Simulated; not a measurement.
# LaB2Co2, a composed functional: a self-consistent calculation at fixed positions

Program: an electronic-structure code (development build), plane waves with its own PAW datasets. The cell is a known structure type with other elements put in, at an estimated volume. It was generated, and needn't be a real material.

## Input

Lengths are in Å, energies in eV and positions fractional. Keys for the starting density, mixing and convergence are left out.

```yaml
crystal:
  lattice:
    - [0.0, 3.726041, 0.0]
    - [3.726041, 0.0, 0.0]
    - [1.863021, 1.863021, -4.67378]
  atoms:
    - { symbol: La, position: [0.0, 0.0, 0.0] }
    - { symbol: B, position: [0.38, 0.38, 0.24] }
    - { symbol: B, position: [0.62, 0.62, 0.76] }
    - { symbol: Co, position: [0.75, 0.25, 0.5] }
    - { symbol: Co, position: [0.25, 0.75, 0.5] }
kpoints:
  mp_grid: { grid: [5, 5, 4], shift: [0.5, 0.5, 0.5] }
magnetization:
  spin_polarized: false
scf:
  occupations: { method: methfessel_paxton, width: 0.0983 }
  lower_state_search: "off"
hamiltonian:
  pseudopotentials: { kind: paw }
  xc: { exchange: rpbe, correlation: pbe }
basis:
  ecutwfc: 420
```

## Result

- Free energy: -16836.8388 eV per cell, -3367.3678 eV per atom (its zero depends on the PAW datasets)
- Energy extrapolated to zero smearing: -16836.8392 eV per cell
- Valence electrons: 51
- k-points at the start of the run: 30
- Spin: not polarised

Electrons near each atom are the smooth valence density's integral over a sphere (radii in Å: La 1.40, B 1.15, Co 1.39). The spheres may overlap, only waves up to 11 Å⁻¹ are summed, and the values aren't ionic charges.

| Atom | Electrons |
|---|---|
| La 1 | 8.44 |
| B 2 | 2.69 |
| B 3 | 2.69 |
| Co 4 | 17.00 |
| Co 5 | 17.00 |

Long-wave Fourier components of the smooth valence density, as its integral over the cell times exp(-iG·r), in electrons:

| h k l | d, Å | Re | Im |
|---|---|---|---|
| 0 0 1 | 4.674 | -22.5 | 0.00 |
| 0 1 0 | 3.461 | 2.62 | 0.00 |
| 0 1 1 | 3.461 | 2.62 | 0.00 |
| 1 0 1 | 3.461 | 2.62 | 0.00 |
| 1 0 0 | 3.461 | 2.62 | 0.00 |
| 1 1 1 | 2.635 | -18.1 | 0.00 |
| 1 -1 0 | 2.635 | -18.1 | 0.00 |
| 0 1 2 | 2.390 | 3.56 | 0.00 |
| 0 1 -1 | 2.390 | 3.56 | 0.00 |
| 1 0 2 | 2.390 | 3.56 | 0.00 |
| 1 0 -1 | 2.390 | 3.56 | 0.00 |
| 0 0 2 | 2.337 | 22.2 | 0.00 |
| 1 1 0 | 2.295 | 23.6 | 0.00 |
| 1 1 2 | 2.295 | 23.6 | 0.00 |

This state isn't known to be the ground state.
